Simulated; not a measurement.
# PbTiO3, a composed functional: a self-consistent calculation at fixed positions

Program: an electronic-structure code (development build), plane waves with its own PAW datasets. The cell matches entry 2107528 of the Crystallography Open Database, at 0.984 times its volume per atom.

## Input

Lengths are in Å, energies in eV and positions fractional. Keys for the starting density, mixing and convergence are left out.

```yaml
crystal:
  lattice:
    - [3.9292856, 0.0, 0.0]
    - [0.0, 3.9292856, 0.0]
    - [0.0, 0.0, 3.99473557]
  atoms:
    - { symbol: Pb, position: [0.0, 0.0, 0.0] }
    - { symbol: Ti, position: [0.5, 0.5, 0.523] }
    - { symbol: O, position: [0.5, 0.5, 0.061] }
    - { symbol: O, position: [0.5, 0.0, 0.563] }
    - { symbol: O, position: [0.0, 0.5, 0.563] }
kpoints:
  mp_grid: { grid: [5, 5, 5], shift: [0.0, 0.0, 0.0] }
magnetization:
  spin_polarized: false
scf:
  occupations: { method: fermi_dirac }
hamiltonian:
  pseudopotentials: { kind: paw }
  xc:
    exchange: { pbe: { weight: 1.0, kappa: 0.55, mu: 0.2427 } }
    correlation: pbe
basis:
  ecutwfc: 420
```

## Result

- Free energy: -16138.5591 eV per cell, -3227.7118 eV per atom (its zero depends on the PAW datasets)
- Energy extrapolated to zero smearing: -16138.5591 eV per cell
- Valence electrons: 44
- k-points at the start of the run: 18
- Spin: not polarised

Electrons near each atom are the smooth valence density's integral over a sphere (radii in Å: Pb 1.40, Ti 1.40, O 0.95). The spheres may overlap, only waves up to 11 Å⁻¹ are summed, and the values aren't ionic charges.

| Atom | Electrons |
|---|---|
| Pb 1 | 11.80 |
| Ti 2 | 11.95 |
| O 3 | 5.69 |
| O 4 | 5.70 |
| O 5 | 5.70 |

Long-wave Fourier components of the smooth valence density, as its integral over the cell times exp(-iG·r), in electrons:

| h k l | d, Å | Re | Im |
|---|---|---|---|
| 0 0 1 | 3.995 | -3.86 | 3.25 |
| 0 1 0 | 3.929 | -4.36 | 0.00 |
| 1 0 0 | 3.929 | -4.36 | 0.00 |
| 0 1 1 | 2.801 | 9.65 | 0.63 |
| 0 1 -1 | 2.801 | 9.65 | -0.63 |
| 1 0 1 | 2.801 | 9.65 | 0.63 |
| 1 0 -1 | 2.801 | 9.65 | -0.63 |
| 1 1 0 | 2.778 | 9.30 | 0.00 |
| 1 -1 0 | 2.778 | 9.30 | 0.00 |
| 1 1 1 | 2.281 | 9.70 | -3.32 |
| 1 1 -1 | 2.281 | 9.70 | 3.32 |
| 1 -1 1 | 2.281 | 9.70 | -3.32 |
| 1 -1 -1 | 2.281 | 9.70 | 3.32 |
| 0 0 2 | 1.997 | 15.2 | -7.81 |

This state isn't known to be the ground state.
